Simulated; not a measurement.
# Pt2Y, r2SCAN: a self-consistent calculation at fixed positions

Program: an electronic-structure code (development build), plane waves with its own PAW datasets. The cell is a known structure type with other elements put in, at an estimated volume. It was generated, and needn't be a real material.

## Input

Lengths are in Å, energies in eV and positions fractional. Keys for the starting density, mixing and convergence are left out.

```yaml
crystal:
  lattice:
    - [0.0, 2.953321, 2.953321]
    - [2.953321, 0.0, 2.953321]
    - [2.953321, 2.953321, 0.0]
  atoms:
    - { symbol: Pt, position: [0.25, 0.25, 0.25] }
    - { symbol: Pt, position: [0.75, 0.75, 0.75] }
    - { symbol: "Y", position: [0.0, 0.0, 0.0] }
kpoints:
  mp_grid: { grid: [5, 5, 5], shift: [0.0, 0.0, 0.0] }
magnetization:
  spin_polarized: false
scf:
  occupations: { method: fermi_dirac }
  lower_state_search: "off"
hamiltonian:
  pseudopotentials: { kind: paw }
  xc: r2scan
basis:
  ecutwfc: 500
```

## Result

- Free energy: -28933.2905 eV per cell, -9644.4302 eV per atom (its zero depends on the PAW datasets)
- Energy extrapolated to zero smearing: -28933.2845 eV per cell
- Valence electrons: 47
- k-points at the start of the run: 10
- Spin: not polarised

Electrons near each atom are the smooth valence density's integral over a sphere (radii in Å: Pt 1.40, Y 1.40). The spheres may overlap, only waves up to 11 Å⁻¹ are summed, and the values aren't ionic charges.

| Atom | Electrons |
|---|---|
| Pt 1 | 17.35 |
| Pt 2 | 17.35 |
| Y 3 | 9.84 |

Long-wave Fourier components of the smooth valence density, as its integral over the cell times exp(-iG·r), in electrons:

| h k l | d, Å | Re | Im |
|---|---|---|---|
| 0 0 1 | 3.410 | 6.09 | 0.00 |
| 0 1 0 | 3.410 | 6.09 | 0.00 |
| 1 0 0 | 3.410 | 6.09 | 0.00 |
| 1 1 1 | 3.410 | 6.09 | 0.00 |
| 0 1 1 | 2.953 | -16.2 | 0.00 |
| 1 0 1 | 2.953 | -16.2 | 0.00 |
| 1 1 0 | 2.953 | -16.2 | 0.00 |
| 0 1 -1 | 2.088 | 16.9 | 0.00 |
| 1 0 -1 | 2.088 | 16.9 | 0.00 |
| 1 1 2 | 2.088 | 16.9 | 0.00 |
| 1 2 1 | 2.088 | 16.9 | 0.00 |
| 1 -1 0 | 2.088 | 16.9 | 0.00 |
| 2 1 1 | 2.088 | 16.9 | 0.00 |
| 0 1 2 | 1.781 | 2.09 | 0.00 |

This state isn't known to be the ground state.
